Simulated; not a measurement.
# HgC4F6, a composed functional: a self-consistent calculation at fixed positions

Program: an electronic-structure code (development build), plane waves with its own PAW datasets. The cell is disordered. It was generated, and needn't be a real material.

## Input

Lengths are in Å, energies in eV and positions fractional. Keys for the starting density, mixing and convergence are left out.

```yaml
crystal:
  lattice:
    - [5.728446, -0.309084, -0.183208]
    - [0.671662, 4.546812, 0.839266]
    - [-1.119114, -3.055609, 5.308356]
  atoms:
    - { symbol: Hg, position: [0.964294, 0.800175, 0.042796] }
    - { symbol: C, position: [0.488783, 0.764537, 0.149231] }
    - { symbol: C, position: [0.609839, 0.331906, 0.820802] }
    - { symbol: F, position: [0.349769, 0.887858, 0.618149] }
    - { symbol: F, position: [0.373459, 0.147745, 0.001086] }
    - { symbol: C, position: [0.024442, 0.168808, 0.764083] }
    - { symbol: C, position: [0.775613, 0.772289, 0.490551] }
    - { symbol: F, position: [0.98803, 0.396209, 0.268573] }
    - { symbol: F, position: [0.750019, 0.277401, 0.480179] }
    - { symbol: F, position: [0.298305, 0.174374, 0.387277] }
    - { symbol: F, position: [0.242191, 0.519387, 0.706443] }
kpoints:
  mp_grid: { grid: [3, 4, 3], shift: [0.0, 0.0, 0.5] }
magnetization:
  spin_polarized: false
scf:
  occupations: { method: fermi_dirac }
  lower_state_search: "off"
hamiltonian:
  pseudopotentials: { kind: paw }
  xc: { exchange: rpw86, correlation: none }
basis:
  ecutwfc: 420
```

## Result

- Free energy: -19565.8382 eV per cell, -1778.7126 eV per atom (its zero depends on the PAW datasets)
- Energy extrapolated to zero smearing: -19565.7001 eV per cell
- Valence electrons: 78
- k-points at the start of the run: 19
- Spin: not polarised

Electrons near each atom are the smooth valence density's integral over a sphere (radii in Å: Hg 1.40, C 1.06, F 0.96). The spheres may overlap, only waves up to 11 Å⁻¹ are summed, and the values aren't ionic charges.

| Atom | Electrons |
|---|---|
| Hg 1 | 18.22 |
| C 2 | 2.81 |
| C 3 | 2.78 |
| F 4 | 6.44 |
| F 5 | 6.48 |
| C 6 | 2.81 |
| C 7 | 2.80 |
| F 8 | 6.49 |
| F 9 | 6.48 |
| F 10 | 6.43 |
| F 11 | 6.45 |

Long-wave Fourier components of the smooth valence density, as its integral over the cell times exp(-iG·r), in electrons:

| h k l | d, Å | Re | Im |
|---|---|---|---|
| 0 0 1 | 5.756 | 4.56 | -2.19 |
| 1 0 0 | 5.644 | 11.1 | -7.48 |
| 1 0 -1 | 4.400 | 4.39 | 8.55 |
| 0 1 0 | 4.375 | 4.51 | -0.10 |
| 0 1 -1 | 4.253 | 6.01 | 15.2 |
| 1 0 1 | 3.740 | 16.3 | -7.20 |
| 1 1 -1 | 3.656 | 0.44 | 6.40 |
| 1 1 0 | 3.499 | -7.24 | 5.70 |
| 1 -1 0 | 3.418 | -2.13 | -13.1 |
| 1 -1 1 | 3.186 | 7.02 | -15.2 |
| 0 1 1 | 3.021 | 2.38 | 11.3 |
| 0 1 -2 | 2.902 | -4.78 | 9.56 |
| 0 0 2 | 2.878 | 10.6 | -6.13 |
| 2 0 0 | 2.822 | 1.62 | 17.1 |

This state isn't known to be the ground state.
